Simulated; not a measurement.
# Br2Ni2Ga4, PBE: a self-consistent calculation at fixed positions

Program: an electronic-structure code (development build), plane waves with its own PAW datasets. The cell is a known structure type with other elements put in, at an estimated volume. It was generated, and needn't be a real material.

## Input

Lengths are in Å, energies in eV and positions fractional. Keys for the starting density, mixing and convergence are left out.

```yaml
crystal:
  lattice:
    - [4.223291, 0.0, 0.0]
    - [2.111645, -5.393288, 0.0]
    - [0.0, 0.0, -7.24302]
  atoms:
    - { symbol: Br, position: [0.4421, 0.1158, 0.25] }
    - { symbol: Br, position: [0.5579, 0.8842, 0.75] }
    - { symbol: Ni, position: [0.2814, 0.4372, 0.75] }
    - { symbol: Ni, position: [0.7186, 0.5628, 0.25] }
    - { symbol: Ga, position: [0.1608, 0.6784, 0.4432] }
    - { symbol: Ga, position: [0.8392, 0.3216, 0.9432] }
    - { symbol: Ga, position: [0.8392, 0.3216, 0.5568] }
    - { symbol: Ga, position: [0.1608, 0.6784, 0.0568] }
kpoints:
  mp_grid: { grid: [5, 4, 3], shift: [0.5, 0.0, 0.0] }
magnetization:
  spin_polarized: false
scf:
  occupations: { method: fermi_dirac }
  lower_state_search: "off"
hamiltonian:
  pseudopotentials: { kind: paw }
  xc: pbe
basis:
  ecutwfc: 420
```

## Result

- Free energy: -32377.6092 eV per cell, -4047.2012 eV per atom (its zero depends on the PAW datasets)
- Energy extrapolated to zero smearing: -32377.5189 eV per cell
- Valence electrons: 102
- k-points at the start of the run: 22
- Spin: not polarised

Electrons near each atom are the smooth valence density's integral over a sphere (radii in Å: Br 1.40, Ni 1.38, Ga 1.40). The spheres may overlap, only waves up to 11 Å⁻¹ are summed, and the values aren't ionic charges.

| Atom | Electrons |
|---|---|
| Br 1 | 5.98 |
| Br 2 | 5.98 |
| Ni 3 | 17.50 |
| Ni 4 | 17.50 |
| Ga 5 | 11.80 |
| Ga 6 | 11.80 |
| Ga 7 | 11.80 |
| Ga 8 | 11.80 |

Long-wave Fourier components of the smooth valence density, as its integral over the cell times exp(-iG·r), in electrons:

| h k l | d, Å | Re | Im |
|---|---|---|---|
| 0 1 0 | 5.393 | -42.0 | 0.00 |
| 0 1 1 | 4.326 | 19.2 | 0.00 |
| 0 1 -1 | 4.326 | -19.2 | 0.00 |
| 1 1 0 | 3.933 | 7.89 | 0.00 |
| 1 0 0 | 3.933 | 7.89 | 0.00 |
| 0 0 2 | 3.622 | -7.24 | 0.00 |
| 1 0 1 | 3.456 | 14.4 | 0.00 |
| 1 0 -1 | 3.456 | -14.4 | 0.00 |
| 1 1 1 | 3.456 | -14.4 | 0.00 |
| 1 1 -1 | 3.456 | 14.4 | 0.00 |
| 0 1 2 | 3.007 | 8.89 | 0.00 |
| 0 1 -2 | 3.007 | 8.89 | 0.00 |
| 1 2 0 | 2.738 | -21.9 | 0.00 |
| 1 -1 0 | 2.738 | -21.9 | 0.00 |

This state isn't known to be the ground state.
